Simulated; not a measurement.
# Yb4H4Re, PBE: a self-consistent calculation at fixed positions

Program: an electronic-structure code (development build), plane waves with its own PAW datasets. The cell is a known structure type with other elements put in, then strained and with its atoms displaced. It was generated, and needn't be a real material.

## Input

Lengths are in Å, energies in eV and positions fractional. Keys for the starting density, mixing and convergence are left out.

```yaml
crystal:
  lattice:
    - [-0.117766, 0.001774, 4.855075]
    - [3.517775, -3.905352, 2.335434]
    - [3.574376, 3.844187, -2.516908]
  atoms:
    - { symbol: Yb, position: [0.23536, 0.199619, 0.622265] }
    - { symbol: Yb, position: [0.395706, 0.392906, 0.187917] }
    - { symbol: Yb, position: [0.782566, 0.835697, 0.407332] }
    - { symbol: Yb, position: [0.606076, 0.60258, 0.823261] }
    - { symbol: H, position: [0.286574, 0.779159, 0.346136] }
    - { symbol: H, position: [0.057911, 0.65606, 0.756781] }
    - { symbol: H, position: [0.716309, 0.218166, 0.63314] }
    - { symbol: H, position: [0.937589, 0.360387, 0.233222] }
    - { symbol: Re, position: [0.996467, 0.036353, 0.029234] }
kpoints:
  mp_grid: { grid: [5, 4, 4], shift: [0.0, 0.0, 0.0] }
magnetization:
  spin_polarized: true
scf:
  occupations: { method: tetrahedron }
hamiltonian:
  pseudopotentials: { kind: paw }
  xc: pbe
basis:
  ecutwfc: 420
```

## Result

- Free energy: -66111.4282 eV per cell, -7345.7142 eV per atom (its zero depends on the PAW datasets)
- Valence electrons: 115
- k-points at the start of the run: 42
- Spin: collinear, with every site's spin moment under 0.01 μB

Electrons near each atom are the smooth valence density's integral over a sphere (radii in Å: Yb 1.40, H 0.66, Re 1.40). The spheres may overlap, only waves up to 11 Å⁻¹ are summed, and the values aren't ionic charges.

| Atom | Electrons |
|---|---|
| Yb 1 | 22.19 |
| Yb 2 | 22.20 |
| Yb 3 | 22.18 |
| Yb 4 | 22.16 |
| H 5 | 0.63 |
| H 6 | 0.63 |
| H 7 | 0.65 |
| H 8 | 0.66 |
| Re 9 | 13.38 |

Long-wave Fourier components of the smooth valence density, as its integral over the cell times exp(-iG·r), in electrons:

| h k l | d, Å | Re | Im |
|---|---|---|---|
| 0 1 0 | 5.273 | -4.44 | -5.16 |
| 0 0 1 | 5.187 | -4.06 | 0.11 |
| 1 0 0 | 4.112 | -12.8 | 0.11 |
| 1 1 -1 | 4.112 | -5.99 | -2.54 |
| 1 0 -1 | 4.099 | -7.63 | 1.33 |
| 1 1 0 | 3.913 | -10.5 | 3.25 |
| 0 1 -1 | 3.875 | -14.5 | 0.57 |
| 0 1 1 | 3.542 | -14.5 | -5.02 |
| 1 -1 0 | 2.829 | 67.2 | 2.93 |
| 1 1 -2 | 2.803 | -9.98 | -0.76 |
| 1 2 -1 | 2.766 | 66.6 | -5.59 |
| 1 -1 -1 | 2.754 | -9.04 | -0.95 |
| 1 0 1 | 2.741 | -5.14 | -2.38 |
| 1 0 -2 | 2.729 | 65.3 | 9.05 |

This state isn't known to be the ground state.
